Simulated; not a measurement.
# Sr4Fe2O6F2, PBE +U: a self-consistent calculation at fixed positions

Program: an electronic-structure code (development build), plane waves with its own PAW datasets. The cell is a crystal's, with a point defect. It was generated, and needn't be a real material.

## Input

Lengths are in Å, energies in eV and positions fractional. Keys for the starting density, mixing and convergence are left out.

```yaml
crystal:
  lattice:
    - [3.905844, 0.027324, 0.006385]
    - [0.027324, 3.895635, 0.008222]
    - [0.021756, 0.028017, 13.547719]
  atoms:
    - { symbol: Sr, position: [0.234922, 0.276936, 0.125193], spin: 0.0 }
    - { symbol: Sr, position: [0.761279, 0.784233, 0.889564], spin: 0.0 }
    - { symbol: Sr, position: [0.291871, 0.274046, 0.393254], spin: 0.0 }
    - { symbol: Sr, position: [0.786661, 0.696454, 0.591571], spin: 0.0 }
    - { symbol: Fe, position: [0.788021, 0.73419, 0.26366], spin: 4.0 }
    - { symbol: Fe, position: [0.269132, 0.215733, 0.742243], spin: -4.0 }
    - { symbol: O, position: [0.751039, 0.788326, 0.075607], spin: 0.0 }
    - { symbol: F, position: [0.249317, 0.221236, 0.923626], spin: 0.0 }
    - { symbol: F, position: [0.232687, 0.718151, 0.230752], spin: 0.0 }
    - { symbol: O, position: [0.701934, 0.252101, 0.233067], spin: 0.0 }
    - { symbol: O, position: [0.797023, 0.265686, 0.767121], spin: 0.0 }
    - { symbol: O, position: [0.200896, 0.720552, 0.748256], spin: 0.0 }
    - { symbol: O, position: [0.753932, 0.743828, 0.426032], spin: 0.0 }
    - { symbol: O, position: [0.271205, 0.240121, 0.583427], spin: 0.0 }
  symmetry: { detect: false, time_reversal: true }
kpoints:
  mp_grid: { grid: [5, 5, 2], shift: [0.5, 0.5, 0.5] }
magnetization:
  spin_polarized: true
scf:
  occupations: { method: fermi_dirac, width: 0.0108 }
  lower_state_search: "off"
hamiltonian:
  pseudopotentials: { kind: paw }
  xc: pbe
  hubbard:
    projectors: all-electron-ortho-atomic
    sites: [{ species: Fe, l: d, u_eff: 4.57 }]
total_charge: -2
basis:
  ecutwfc: 420
```

## Result

- Free energy: -28147.0381 eV per cell, -2010.5027 eV per atom (its zero depends on the PAW datasets)
- Energy extrapolated to zero smearing: -28147.0378 eV per cell
- Valence electrons: 124
- k-points at the start of the run: 25
- Spin: collinear
- Total spin moment of the cell: about 0.0 μB

Electrons near each atom are the smooth valence density's integral over a sphere (radii in Å: Sr 1.40, Fe 1.40, O 0.95, F 0.96). The spheres may overlap, only waves up to 11 Å⁻¹ are summed, and the values aren't ionic charges. The spin moments are the program's own, from other spheres that don't overlap.

| Atom | Electrons | Spin moment, μB |
|---|---|---|
| Sr 1 | 8.22 | 0.00 |
| Sr 2 | 8.14 | 0.00 |
| Sr 3 | 8.12 | -0.01 |
| Sr 4 | 8.18 | 0.00 |
| Fe 5 | 16.17 | 2.89 |
| Fe 6 | 16.06 | -3.07 |
| O 7 | 5.58 | 0.03 |
| F 8 | 6.71 | -0.02 |
| F 9 | 6.87 | 0.06 |
| O 10 | 5.75 | 0.10 |
| O 11 | 5.73 | -0.01 |
| O 12 | 5.72 | -0.02 |
| O 13 | 5.65 | 0.03 |
| O 14 | 5.62 | -0.04 |

Long-wave Fourier components of the smooth valence density, as its integral over the cell times exp(-iG·r), in electrons:

| h k l | d, Å | Re | Im |
|---|---|---|---|
| 0 0 1 | 13.548 | -0.45 | -1.42 |
| 0 0 2 | 6.774 | -32.5 | -0.07 |
| 0 0 3 | 4.516 | -3.66 | 2.75 |
| 1 0 0 | 3.905 | 3.98 | -1.82 |
| 0 1 0 | 3.895 | -1.43 | -0.17 |
| 1 0 1 | 3.756 | 20.5 | -0.34 |
| 1 0 -1 | 3.749 | -18.0 | -1.53 |
| 0 1 1 | 3.748 | 25.5 | 3.30 |
| 0 1 -1 | 3.740 | -16.8 | -6.62 |
| 1 0 2 | 3.388 | -8.30 | 2.41 |
| 0 0 4 | 3.387 | 16.1 | 2.50 |
| 0 1 2 | 3.383 | -0.13 | 2.92 |
| 1 0 -2 | 3.379 | 1.52 | 4.19 |
| 0 1 -2 | 3.371 | 3.84 | -1.24 |

This state isn't known to be the ground state.
